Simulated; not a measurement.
# Cs2NaVCl6, r2SCAN +U: a self-consistent calculation at fixed positions

Program: an electronic-structure code (development build), plane waves with its own PAW datasets. The cell matches entry 4514492 of the Crystallography Open Database, at 1.031 times its volume per atom.

## Input

Lengths are in Å, energies in eV and positions fractional. Keys for the starting density, mixing and convergence are left out.

```yaml
crystal:
  lattice:
    - [0.0, 5.227067, 5.227067]
    - [5.227067, 0.0, 5.227067]
    - [5.227067, 5.227067, 0.0]
  atoms:
    - { symbol: Cs, position: [0.25, 0.25, 0.25] }
    - { symbol: Cs, position: [0.75, 0.75, 0.75] }
    - { symbol: Na, position: [0.5, 0.5, 0.5] }
    - { symbol: V, position: [0.0, 0.0, 0.0] }
    - { symbol: Cl, position: [0.23135, 0.76865, 0.76865] }
    - { symbol: Cl, position: [0.76865, 0.23135, 0.76865] }
    - { symbol: Cl, position: [0.76865, 0.23135, 0.23135] }
    - { symbol: Cl, position: [0.23135, 0.76865, 0.23135] }
    - { symbol: Cl, position: [0.76865, 0.76865, 0.23135] }
    - { symbol: Cl, position: [0.23135, 0.23135, 0.76865] }
kpoints:
  mp_grid: { grid: [3, 3, 3], shift: [0.0, 0.0, 0.0] }
magnetization:
  spin_polarized: true
scf:
  occupations: { method: fermi_dirac, width: 0.0326 }
hamiltonian:
  pseudopotentials: { kind: paw }
  xc: r2scan
  hubbard:
    projectors: all-electron-ortho-atomic
    sites: [{ species: V, l: d, u: 2.86, j: 0.57 }]
    double_counting: amf
basis:
  ecutwfc: 500
```

## Result

- Free energy: -22300.3335 eV per cell, -2230.0334 eV per atom (its zero depends on the PAW datasets)
- Energy extrapolated to zero smearing: -22300.3335 eV per cell
- Valence electrons: 82
- k-points at the start of the run: 14 (the crystal's symmetry wasn't imposed)
- Spin: collinear
- Total spin moment of the cell: about 2.0 μB

Electrons near each atom are the smooth valence density's integral over a sphere (radii in Å: Cs 1.40, Na 1.40, V 1.40, Cl 1.28). The spheres may overlap, only waves up to 11 Å⁻¹ are summed, and the values aren't ionic charges. The spin moments are the program's own, from other spheres that don't overlap.

| Atom | Electrons | Spin moment, μB |
|---|---|---|
| Cs 1 | 6.68 | 0.00 |
| Cs 2 | 6.68 | 0.00 |
| Na 3 | 8.22 | 0.00 |
| V 4 | 11.91 | 1.57 |
| Cl 5 | 6.26 | 0.03 |
| Cl 6 | 6.26 | 0.03 |
| Cl 7 | 6.26 | 0.03 |
| Cl 8 | 6.26 | 0.03 |
| Cl 9 | 6.26 | 0.03 |
| Cl 10 | 6.26 | 0.03 |

Eigenvalues of the Hubbard occupation matrices (spin up; spin down):

- V 4 3d: 0.10 0.23 0.23 0.99 0.99; 0.07 0.07 0.11 0.28 0.28

Long-wave Fourier components of the smooth valence density, as its integral over the cell times exp(-iG·r), in electrons:

| h k l | d, Å | Re | Im |
|---|---|---|---|
| 0 0 1 | 6.036 | 7.37 | 0.00 |
| 0 1 0 | 6.036 | 7.37 | 0.00 |
| 1 0 0 | 6.036 | 7.37 | 0.00 |
| 1 1 1 | 6.036 | 7.38 | 0.00 |
| 0 1 1 | 5.227 | 18.2 | 0.00 |
| 1 0 1 | 5.227 | 18.2 | 0.00 |
| 1 1 0 | 5.227 | 18.2 | 0.00 |
| 0 1 -1 | 3.696 | 16.2 | 0.00 |
| 1 0 -1 | 3.696 | 16.2 | 0.00 |
| 1 1 2 | 3.696 | 16.3 | 0.00 |
| 1 2 1 | 3.696 | 16.3 | 0.00 |
| 1 -1 0 | 3.696 | 16.2 | 0.00 |
| 2 1 1 | 3.696 | 16.3 | 0.00 |
| 0 1 2 | 3.152 | 0.83 | 0.00 |

This state isn't known to be the ground state.
